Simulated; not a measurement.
# Cr2S6Al2, r2SCAN: a self-consistent calculation at fixed positions

Program: an electronic-structure code (development build), plane waves with its own PAW datasets. The cell is a known structure type with other elements put in, at an estimated volume. It was generated, and needn't be a real material.

## Input

Lengths are in Å, energies in eV and positions fractional. Keys for the starting density, mixing and convergence are left out.

```yaml
crystal:
  lattice:
    - [2.891363, 5.007983, 0.0]
    - [-2.891363, 5.007983, 0.0]
    - [0.0, -3.338655, 4.802695]
  atoms:
    - { symbol: Cr, position: [0.0, 0.0, 0.0] }
    - { symbol: Cr, position: [0.5, 0.5, 0.5] }
    - { symbol: S, position: [0.4907, 0.4354, 0.8743] }
    - { symbol: S, position: [0.9482, 0.4907, 0.8743] }
    - { symbol: S, position: [0.4354, 0.9482, 0.8743] }
    - { symbol: S, position: [0.4482, 0.9354, 0.3743] }
    - { symbol: S, position: [0.9354, 0.9907, 0.3743] }
    - { symbol: S, position: [0.9907, 0.4482, 0.3743] }
    - { symbol: Al, position: [0.2222, 0.2222, 0.6666] }
    - { symbol: Al, position: [0.7222, 0.7222, 0.1666] }
kpoints:
  mp_grid: { grid: [4, 4, 4], shift: [0.0, 0.0, 0.0] }
magnetization:
  spin_polarized: false
scf:
  occupations: { method: fermi_dirac, width: 0.0487 }
  lower_state_search: "off"
hamiltonian:
  pseudopotentials: { kind: paw }
  xc: r2scan
basis:
  ecutwfc: 500
```

## Result

- Free energy: -13273.4835 eV per cell, -1327.3484 eV per atom (its zero depends on the PAW datasets)
- Energy extrapolated to zero smearing: -13273.4286 eV per cell
- Valence electrons: 70
- k-points at the start of the run: 13
- Spin: not polarised

Electrons near each atom are the smooth valence density's integral over a sphere (radii in Å: Cr 1.40, S 1.32, Al 1.40). The spheres may overlap, only waves up to 11 Å⁻¹ are summed, and the values aren't ionic charges.

| Atom | Electrons |
|---|---|
| Cr 1 | 13.10 |
| Cr 2 | 13.10 |
| S 3 | 5.80 |
| S 4 | 5.80 |
| S 5 | 5.80 |
| S 6 | 5.80 |
| S 7 | 5.80 |
| S 8 | 5.80 |
| Al 9 | 4.48 |
| Al 10 | 4.48 |

Long-wave Fourier components of the smooth valence density, as its integral over the cell times exp(-iG·r), in electrons:

| h k l | d, Å | Re | Im |
|---|---|---|---|
| 0 1 -1 | 4.112 | 13.5 | 5.68 |
| 1 0 -1 | 4.112 | 13.5 | 5.68 |
| 1 1 0 | 4.112 | 13.5 | -5.68 |
| 0 1 1 | 2.924 | 16.3 | -3.68 |
| 1 0 1 | 2.924 | 16.3 | -3.68 |
| 1 1 -2 | 2.924 | 16.3 | 3.68 |
| 1 -1 0 | 2.891 | 14.0 | 0.00 |
| 1 2 -1 | 2.891 | 14.0 | 0.00 |
| 2 1 -1 | 2.891 | 14.0 | 0.00 |
| 1 -1 1 | 2.477 | 1.82 | -1.77 |
| 1 -1 -1 | 2.477 | -1.82 | -1.77 |
| 1 2 0 | 2.477 | 1.82 | -1.77 |
| 1 2 -2 | 2.477 | -1.82 | -1.77 |
| 2 1 0 | 2.477 | -1.82 | 1.77 |

This state isn't known to be the ground state.
